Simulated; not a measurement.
# Cr2F6, r2SCAN: a self-consistent calculation at fixed positions

Program: an electronic-structure code (development build), plane waves with its own PAW datasets. The cell matches entry 2102657 of the Crystallography Open Database, at 1.047 times its volume per atom.

## Input

Lengths are in Å, energies in eV and positions fractional. Keys for the starting density, mixing and convergence are left out.

```yaml
crystal:
  lattice:
    - [2.36789532, 1.36710301, 4.46511166]
    - [-2.36789532, 1.36710301, 4.46511166]
    - [0.0, -2.73420602, 4.46511166]
  atoms:
    - { symbol: Cr, position: [0.0, 0.0, 0.0], spin: 3.0 }
    - { symbol: Cr, position: [0.5, 0.5, 0.5], spin: -3.0 }
    - { symbol: F, position: [0.908, 0.592, 0.25] }
    - { symbol: F, position: [0.25, 0.908, 0.592] }
    - { symbol: F, position: [0.592, 0.25, 0.908] }
    - { symbol: F, position: [0.092, 0.408, 0.75] }
    - { symbol: F, position: [0.75, 0.092, 0.408] }
    - { symbol: F, position: [0.408, 0.75, 0.092] }
kpoints:
  mp_grid: { grid: [5, 5, 5], shift: [0.0, 0.0, 0.0] }
magnetization:
  spin_polarized: true
scf:
  occupations: { method: cold, width: 0.0636 }
hamiltonian:
  pseudopotentials: { kind: paw }
  xc: r2scan
basis:
  ecutwfc: 500
```

## Result

- Free energy: -11631.2905 eV per cell, -1453.9113 eV per atom (its zero depends on the PAW datasets)
- Energy extrapolated to zero smearing: -11631.2905 eV per cell
- Valence electrons: 70
- k-points at the start of the run: 23
- Spin: collinear
- Total spin moment of the cell: about 0.0 μB

Electrons near each atom are the smooth valence density's integral over a sphere (radii in Å: Cr 1.40, F 0.96). The spheres may overlap, only waves up to 11 Å⁻¹ are summed, and the values aren't ionic charges. The spin moments are the program's own, from other spheres that don't overlap.

| Atom | Electrons | Spin moment, μB |
|---|---|---|
| Cr 1 | 14.13 | 2.38 |
| Cr 2 | 14.13 | -2.38 |
| F 3 | 6.78 | 0.00 |
| F 4 | 6.78 | 0.00 |
| F 5 | 6.78 | 0.00 |
| F 6 | 6.78 | 0.00 |
| F 7 | 6.78 | 0.00 |
| F 8 | 6.78 | 0.00 |

Long-wave Fourier components of the smooth valence density, as its integral over the cell times exp(-iG·r), in electrons:

| h k l | d, Å | Re | Im |
|---|---|---|---|
| 1 0 1 | 3.498 | 21.0 | 0.00 |
| 1 1 0 | 3.498 | 21.0 | 0.00 |
| 0 1 1 | 3.498 | 21.0 | 0.00 |
| 2 1 1 | 2.594 | 15.7 | 0.00 |
| 1 2 1 | 2.594 | 15.7 | 0.00 |
| 1 1 2 | 2.594 | 15.7 | 0.00 |
| 0 1 -1 | 2.368 | 1.55 | 0.00 |
| 1 0 -1 | 2.368 | 1.55 | 0.00 |
| 1 -1 0 | 2.368 | 1.55 | 0.00 |
| 2 2 2 | 2.233 | -12.0 | 0.00 |
| 2 0 1 | 2.092 | 21.7 | 0.00 |
| 2 1 0 | 2.092 | -21.7 | 0.00 |
| 0 2 1 | 2.092 | -21.7 | 0.00 |
| 1 0 2 | 2.092 | -21.7 | 0.00 |

This state isn't known to be the ground state.
